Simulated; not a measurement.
# Ge4Pt4Se4, PBE: a self-consistent calculation at fixed positions

Program: an electronic-structure code (development build), plane waves with its own PAW datasets. The cell is strained, with displaced atoms. It was generated, and needn't be a real material.

## Input

Lengths are in Å, energies in eV and positions fractional. Keys for the starting density, mixing and convergence are left out.

```yaml
crystal:
  lattice:
    - [6.158485, 0.000468, -0.001427]
    - [0.000472, 6.219391, 0.000991]
    - [-0.001421, 0.000978, 6.13622]
  atoms:
    - { symbol: Ge, position: [0.398344, 0.134341, 0.624665] }
    - { symbol: Ge, position: [0.614614, 0.865714, 0.101014] }
    - { symbol: Ge, position: [0.130206, 0.12821, 0.108228] }
    - { symbol: Ge, position: [0.865636, 0.869413, 0.616276] }
    - { symbol: Pt, position: [5.0e-06, 0.740682, 0.999028] }
    - { symbol: Pt, position: [0.986714, 0.250594, 0.487334] }
    - { symbol: Pt, position: [0.48768, 0.735074, 0.515253] }
    - { symbol: Pt, position: [0.509756, 0.248504, 0.011189] }
    - { symbol: Se, position: [0.620716, 0.372587, 0.376211] }
    - { symbol: Se, position: [0.373711, 0.619821, 0.88323] }
    - { symbol: Se, position: [0.878976, 0.384171, 0.881623] }
    - { symbol: Se, position: [0.12507, 0.621124, 0.384569] }
kpoints:
  mp_grid: { grid: [3, 3, 3], shift: [0.5, 0.5, 0.0] }
magnetization:
  spin_polarized: false
scf:
  occupations: { method: fermi_dirac }
  lower_state_search: "off"
hamiltonian:
  pseudopotentials: { kind: paw }
  xc: pbe
basis:
  ecutwfc: 420
```

## Result

- Free energy: -89153.7341 eV per cell, -7429.4778 eV per atom (its zero depends on the PAW datasets)
- Energy extrapolated to zero smearing: -89153.7193 eV per cell
- Valence electrons: 192
- k-points at the start of the run: 14
- Spin: not polarised

Electrons near each atom are the smooth valence density's integral over a sphere (radii in Å: Ge 1.40, Pt 1.40, Se 1.40). The spheres may overlap, only waves up to 11 Å⁻¹ are summed, and the values aren't ionic charges.

| Atom | Electrons |
|---|---|
| Ge 1 | 12.83 |
| Ge 2 | 12.88 |
| Ge 3 | 12.86 |
| Ge 4 | 12.85 |
| Pt 5 | 17.10 |
| Pt 6 | 17.03 |
| Pt 7 | 17.11 |
| Pt 8 | 17.15 |
| Se 9 | 15.23 |
| Se 10 | 15.19 |
| Se 11 | 15.14 |
| Se 12 | 15.14 |

Long-wave Fourier components of the smooth valence density, as the integral over the cell of the density times exp(-iG·r), in electrons:

| h k l | d, Å | Re | Im |
|---|---|---|---|
| 0 1 0 | 6.219 | -9.95 | -0.10 |
| 1 0 0 | 6.159 | -2.45 | 1.46 |
| 0 0 1 | 6.136 | 1.92 | 0.86 |
| 1 1 0 | 4.376 | 3.86 | 2.18 |
| 1 -1 0 | 4.376 | -6.61 | 0.08 |
| 0 1 1 | 4.369 | -2.84 | 1.15 |
| 0 1 -1 | 4.367 | 4.94 | -0.05 |
| 1 0 -1 | 4.348 | 1.16 | 0.86 |
| 1 0 1 | 4.346 | -1.04 | -2.74 |
| 1 -1 -1 | 3.564 | 3.98 | -17.0 |
| 1 1 -1 | 3.563 | -5.28 | 15.4 |
| 1 1 1 | 3.563 | -2.99 | 11.0 |
| 1 -1 1 | 3.562 | -3.03 | -17.2 |
| 0 2 0 | 3.110 | -45.7 | -3.60 |

This state isn't known to be the ground state.
